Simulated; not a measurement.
# Mg3TbBa4Si4, a composed functional: a self-consistent calculation at fixed positions

Program: an electronic-structure code (development build), plane waves with its own PAW datasets. The cell is a crystal's, with a point defect. It was generated, and needn't be a real material.

## Input

Lengths are in Å, energies in eV and positions fractional. Keys for the starting density, mixing and convergence are left out.

```yaml
crystal:
  lattice:
    - [4.54655, -0.058942, -7.780103]
    - [-0.003477, 4.538509, 0.03249]
    - [4.594451, 0.051987, 7.808162]
  atoms:
    - { symbol: Mg, position: [0.993927, 0.960857, 0.982474] }
    - { symbol: Mg, position: [0.499213, 0.994265, 0.501403] }
    - { symbol: Tb, position: [0.233772, 0.507004, 0.219833] }
    - { symbol: Mg, position: [0.754885, 0.504028, 0.735313] }
    - { symbol: Ba, position: [0.403753, 0.020554, 0.083391] }
    - { symbol: Ba, position: [0.91295, 0.039234, 0.57142] }
    - { symbol: Ba, position: [0.330173, 0.515879, 0.663775] }
    - { symbol: Ba, position: [0.835113, 0.531444, 0.183463] }
    - { symbol: Si, position: [0.174656, 0.995568, 0.377534] }
    - { symbol: Si, position: [0.631752, 0.973349, 0.83805] }
    - { symbol: Si, position: [0.092436, 0.463113, 0.874367] }
    - { symbol: Si, position: [0.602076, 0.562478, 0.407115] }
kpoints:
  mp_grid: { grid: [3, 4, 3], shift: [0.0, 0.0, 0.5] }
magnetization:
  spin_polarized: false
scf:
  occupations: { method: gaussian, width: 0.0879 }
  lower_state_search: "off"
hamiltonian:
  pseudopotentials: { kind: paw }
  xc: { exchange: rpw86, correlation: lyp }
basis:
  ecutwfc: 420
```

## Result

- Free energy: -42396.7296 eV per cell, -3533.0608 eV per atom (its zero depends on the PAW datasets)
- Energy extrapolated to zero smearing: -42396.7006 eV per cell
- Valence electrons: 105
- k-points at the start of the run: 19
- Spin: not polarised

Electrons near each atom are the smooth valence density's integral over a sphere (radii in Å: Mg 1.40, Tb 1.40, Ba 1.40, Si 1.40). The spheres may overlap, only waves up to 11 Å⁻¹ are summed, and the values aren't ionic charges.

| Atom | Electrons |
|---|---|
| Mg 1 | 9.06 |
| Mg 2 | 9.19 |
| Tb 3 | 17.08 |
| Mg 4 | 9.08 |
| Ba 5 | 7.44 |
| Ba 6 | 7.43 |
| Ba 7 | 7.44 |
| Ba 8 | 7.39 |
| Si 9 | 3.41 |
| Si 10 | 3.27 |
| Si 11 | 3.43 |
| Si 12 | 3.41 |

Long-wave Fourier components of the smooth valence density, as its integral over the cell times exp(-iG·r), in electrons:

| h k l | d, Å | Re | Im |
|---|---|---|---|
| 0 0 1 | 7.906 | 0.02 | -6.58 |
| 1 0 0 | 7.864 | 1.85 | -8.56 |
| 1 0 -1 | 7.793 | 32.2 | -3.73 |
| 1 0 1 | 4.570 | -5.94 | -4.42 |
| 0 1 0 | 4.538 | -6.71 | 3.66 |
| 1 0 -2 | 4.529 | 2.99 | 3.05 |
| 2 0 -1 | 4.505 | 0.45 | -8.13 |
| 0 0 2 | 3.953 | -5.10 | -13.6 |
| 1 -1 -1 | 3.946 | -2.52 | -11.0 |
| 0 1 1 | 3.946 | -0.40 | 7.89 |
| 1 -1 0 | 3.945 | -1.74 | 5.44 |
| 2 0 0 | 3.932 | -6.65 | 8.53 |
| 0 1 -1 | 3.926 | -3.32 | -4.76 |
| 1 1 0 | 3.916 | -3.32 | 5.74 |

This state isn't known to be the ground state.
